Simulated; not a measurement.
# B4COCl6, PBE: a self-consistent calculation at fixed positions

Program: an electronic-structure code (development build), plane waves with its own PAW datasets. The cell is disordered. It was generated, and needn't be a real material.

## Input

Lengths are in Å, energies in eV and positions fractional. Keys for the starting density, mixing and convergence are left out.

```yaml
crystal:
  lattice:
    - [7.06277, -0.077477, -0.838479]
    - [-0.994857, 6.859507, 0.4778]
    - [1.58797, -1.37411, 5.966485]
  atoms:
    - { symbol: B, position: [0.536505, 0.798283, 0.132329] }
    - { symbol: B, position: [0.751939, 0.151257, 0.020861] }
    - { symbol: B, position: [0.123478, 0.207617, 0.795979] }
    - { symbol: B, position: [0.777574, 0.507564, 0.474342] }
    - { symbol: C, position: [0.394852, 0.975254, 0.838159] }
    - { symbol: O, position: [0.658479, 0.863223, 0.525898] }
    - { symbol: Cl, position: [0.031748, 0.192656, 0.340455] }
    - { symbol: Cl, position: [0.134655, 0.585917, 0.138553] }
    - { symbol: Cl, position: [0.519863, 0.402788, 0.866135] }
    - { symbol: Cl, position: [0.942417, 0.793289, 0.839412] }
    - { symbol: Cl, position: [0.287331, 0.585129, 0.582148] }
    - { symbol: Cl, position: [0.455397, 0.176458, 0.405106] }
kpoints:
  mp_grid: { grid: [3, 3, 3], shift: [0.5, 0.5, 0.5] }
magnetization:
  spin_polarized: false
scf:
  occupations: { method: fermi_dirac }
  lower_state_search: "off"
hamiltonian:
  pseudopotentials: { kind: paw }
  xc: pbe
basis:
  ecutwfc: 420
```

## Result

- Free energy: -7890.0585 eV per cell, -657.5049 eV per atom (its zero depends on the PAW datasets)
- Energy extrapolated to zero smearing: -7889.8377 eV per cell
- Valence electrons: 64
- k-points at the start of the run: 14
- Spin: not polarised

Electrons near each atom are the smooth valence density's integral over a sphere (radii in Å: B 1.15, C 1.06, O 0.95, Cl 1.28). The spheres may overlap, only waves up to 11 Å⁻¹ are summed, and the values aren't ionic charges.

| Atom | Electrons |
|---|---|
| B 1 | 1.73 |
| B 2 | 1.76 |
| B 3 | 1.73 |
| B 4 | 1.71 |
| C 5 | 2.75 |
| O 6 | 5.13 |
| Cl 7 | 5.96 |
| Cl 8 | 5.94 |
| Cl 9 | 5.98 |
| Cl 10 | 5.95 |
| Cl 11 | 5.91 |
| Cl 12 | 5.96 |

Long-wave Fourier components of the smooth valence density, as its integral over the cell times exp(-iG·r), in electrons:

| h k l | d, Å | Re | Im |
|---|---|---|---|
| 1 0 0 | 6.974 | -3.54 | -4.31 |
| 0 1 0 | 6.761 | -1.50 | 0.49 |
| 0 0 1 | 6.175 | -3.98 | 3.03 |
| 1 -1 0 | 5.231 | 0.97 | 3.99 |
| 0 1 -1 | 4.993 | 3.95 | 2.61 |
| 1 0 1 | 4.909 | 3.01 | -4.76 |
| 1 1 0 | 4.549 | -3.75 | 9.89 |
| 1 -1 1 | 4.495 | 4.33 | -0.83 |
| 1 0 -1 | 4.382 | 5.63 | 3.92 |
| 0 1 1 | 4.222 | -8.62 | 1.37 |
| 1 1 -1 | 3.731 | 9.63 | -0.51 |
| 1 -1 -1 | 3.626 | -6.96 | -12.2 |
| 1 1 1 | 3.598 | 2.16 | 5.95 |
| 2 0 0 | 3.487 | 7.66 | -3.41 |

This state isn't known to be the ground state.
